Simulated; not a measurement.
# Cd2, PBE: a self-consistent calculation at fixed positions

Program: an electronic-structure code (development build), plane waves with its own PAW datasets. The cell is a known structure type with other elements put in, then strained and with its atoms displaced. It was generated, and needn't be a real material.

## Input

Lengths are in Å, energies in eV and positions fractional. Keys for the starting density, mixing and convergence are left out.

```yaml
crystal:
  lattice:
    - [1.467326, 2.512149, 0.054398]
    - [-1.462598, 2.509419, 0.004072]
    - [0.094909, 0.063662, 5.544522]
  atoms:
    - { symbol: Cd, position: [0.434021, 0.291523, 0.259465] }
    - { symbol: Cd, position: [0.768743, 0.559233, 0.840408] }
kpoints:
  mp_grid: { grid: [7, 7, 3], shift: [0.5, 0.5, 0.0] }
magnetization:
  spin_polarized: false
scf:
  occupations: { method: fermi_dirac }
  lower_state_search: "off"
hamiltonian:
  pseudopotentials: { kind: paw }
  xc: pbe
basis:
  ecutwfc: 420
```

## Result

- Free energy: -16508.4664 eV per cell, -8254.2332 eV per atom (its zero depends on the PAW datasets)
- Energy extrapolated to zero smearing: -16508.4540 eV per cell
- Valence electrons: 40
- k-points at the start of the run: 74
- Spin: not polarised

Electrons near each atom are the smooth valence density's integral over a sphere (radii in Å: Cd 1.40). The spheres may overlap, only waves up to 11 Å⁻¹ are summed, and the values aren't ionic charges.

| Atom | Electrons |
|---|---|
| Cd 1 | 18.87 |
| Cd 2 | 18.87 |

Long-wave Fourier components of the smooth valence density, as its integral over the cell times exp(-iG·r), in electrons:

| h k l | d, Å | Re | Im |
|---|---|---|---|
| 0 0 1 | 5.541 | 8.38 | -2.72 |
| 0 0 2 | 2.771 | -18.0 | 13.0 |
| 1 0 0 | 2.531 | -9.40 | 6.95 |
| 0 1 0 | 2.528 | -14.0 | -7.08 |
| 1 1 0 | 2.510 | -7.27 | 1.23 |
| 1 0 1 | 2.339 | -12.3 | 17.2 |
| 0 1 -1 | 2.316 | 8.47 | 8.42 |
| 1 1 1 | 2.307 | 16.0 | -8.37 |
| 0 1 1 | 2.285 | -18.8 | -2.94 |
| 1 0 -1 | 2.267 | 14.3 | -4.80 |
| 1 1 -1 | 2.267 | -20.9 | -3.07 |
| 1 0 2 | 1.908 | 0.05 | -0.16 |
| 0 1 -2 | 1.885 | 7.38 | 14.4 |
| 1 1 2 | 1.882 | 8.82 | -9.00 |

This state isn't known to be the ground state.
